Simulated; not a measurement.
# La4Ni4O12, PBE +U: a self-consistent calculation at fixed positions

Program: an electronic-structure code (development build), plane waves with its own PAW datasets. The cell matches entry 1000310 of the Crystallography Open Database, at 1.033 times its volume per atom.

## Input

Lengths are in Å, energies in eV and positions fractional. Keys for the starting density, mixing and convergence are left out.

```yaml
crystal:
  lattice:
    - [2.758572, -1.5926554, 8.86024635]
    - [-2.758572, 1.59266551, 4.43012318]
    - [2.758572, 4.77798642, 0.0]
  atoms:
    - { symbol: La, position: [0.25, 0.25, 0.0] }
    - { symbol: La, position: [0.75, 0.25, 0.5] }
    - { symbol: La, position: [0.25, 0.75, 0.5] }
    - { symbol: La, position: [0.75, 0.75, 0.0] }
    - { symbol: Ni, position: [0.0, 0.0, 0.0] }
    - { symbol: Ni, position: [0.5, 0.0, 0.5] }
    - { symbol: Ni, position: [0.0, 0.5, 0.5] }
    - { symbol: Ni, position: [0.5, 0.5, 0.0] }
    - { symbol: O, position: [0.0228, 0.7044, 0.7728] }
    - { symbol: O, position: [0.5228, 0.7044, 0.2728] }
    - { symbol: O, position: [0.4772, 0.7956, 0.7728] }
    - { symbol: O, position: [0.9772, 0.7956, 0.2728] }
    - { symbol: O, position: [0.25, 0.25, 0.4544] }
    - { symbol: O, position: [0.75, 0.25, 0.9544] }
    - { symbol: O, position: [0.4772, 0.2956, 0.7272] }
    - { symbol: O, position: [0.9772, 0.2956, 0.2272] }
    - { symbol: O, position: [0.0228, 0.2044, 0.7272] }
    - { symbol: O, position: [0.5228, 0.2044, 0.2272] }
    - { symbol: O, position: [0.25, 0.75, 0.0456] }
    - { symbol: O, position: [0.75, 0.75, 0.5456] }
kpoints:
  mp_grid: { grid: [3, 4, 3], shift: [0.0, 0.5, 0.0] }
magnetization:
  spin_polarized: true
scf:
  occupations: { method: fermi_dirac }
hamiltonian:
  pseudopotentials: { kind: paw }
  xc: pbe
  hubbard:
    projectors: all-electron-ortho-atomic
    sites: [{ species: Ni, l: d, u_eff: 6.79 }]
basis:
  ecutwfc: 420
```

## Result

- Free energy: -55171.8971 eV per cell, -2758.5949 eV per atom (its zero depends on the PAW datasets)
- Energy extrapolated to zero smearing: -55171.8464 eV per cell
- Valence electrons: 188
- k-points at the start of the run: 12
- Spin: collinear
- Total spin moment of the cell: about 4.0 μB

Electrons near each atom are the smooth valence density's integral over a sphere (radii in Å: La 1.40, Ni 1.38, O 0.95). The spheres may overlap, only waves up to 11 Å⁻¹ are summed, and the values aren't ionic charges. The spin moments are the program's own, from other spheres that don't overlap.

| Atom | Electrons | Spin moment, μB |
|---|---|---|
| La 1 | 8.10 | 0.01 |
| La 2 | 8.10 | 0.01 |
| La 3 | 8.10 | 0.01 |
| La 4 | 8.10 | 0.01 |
| Ni 5 | 18.36 | 1.37 |
| Ni 6 | 18.36 | 1.37 |
| Ni 7 | 18.36 | 1.37 |
| Ni 8 | 18.36 | 1.37 |
| O 9 | 5.67 | -0.14 |
| O 10 | 5.67 | -0.14 |
| O 11 | 5.67 | -0.14 |
| O 12 | 5.67 | -0.14 |
| O 13 | 5.67 | -0.14 |
| O 14 | 5.67 | -0.14 |
| O 15 | 5.67 | -0.14 |
| O 16 | 5.67 | -0.14 |
| O 17 | 5.67 | -0.14 |
| O 18 | 5.67 | -0.14 |
| O 19 | 5.67 | -0.14 |
| O 20 | 5.67 | -0.14 |

Long-wave Fourier components of the smooth valence density, as its integral over the cell times exp(-iG·r), in electrons:

| h k l | d, Å | Re | Im |
|---|---|---|---|
| 1 1 1 | 3.879 | 55.0 | 0.00 |
| 1 1 -1 | 3.879 | 55.0 | 0.00 |
| 2 0 0 | 3.879 | 55.0 | 0.00 |
| 1 -1 1 | 2.759 | 46.9 | 0.00 |
| 1 -1 -1 | 2.759 | 46.9 | 0.00 |
| 0 0 2 | 2.759 | 46.9 | 0.00 |
| 2 2 0 | 2.728 | 49.1 | 0.00 |
| 3 1 1 | 2.728 | 49.1 | 0.00 |
| 3 1 -1 | 2.728 | 49.1 | 0.00 |
| 1 2 1 | 2.342 | 16.3 | 0.00 |
| 1 2 -1 | 2.342 | -16.3 | 0.00 |
| 2 1 2 | 2.342 | -16.3 | 0.00 |
| 2 1 -2 | 2.342 | 16.3 | 0.00 |
| 3 0 1 | 2.342 | 16.3 | 0.00 |

This state isn't known to be the ground state.
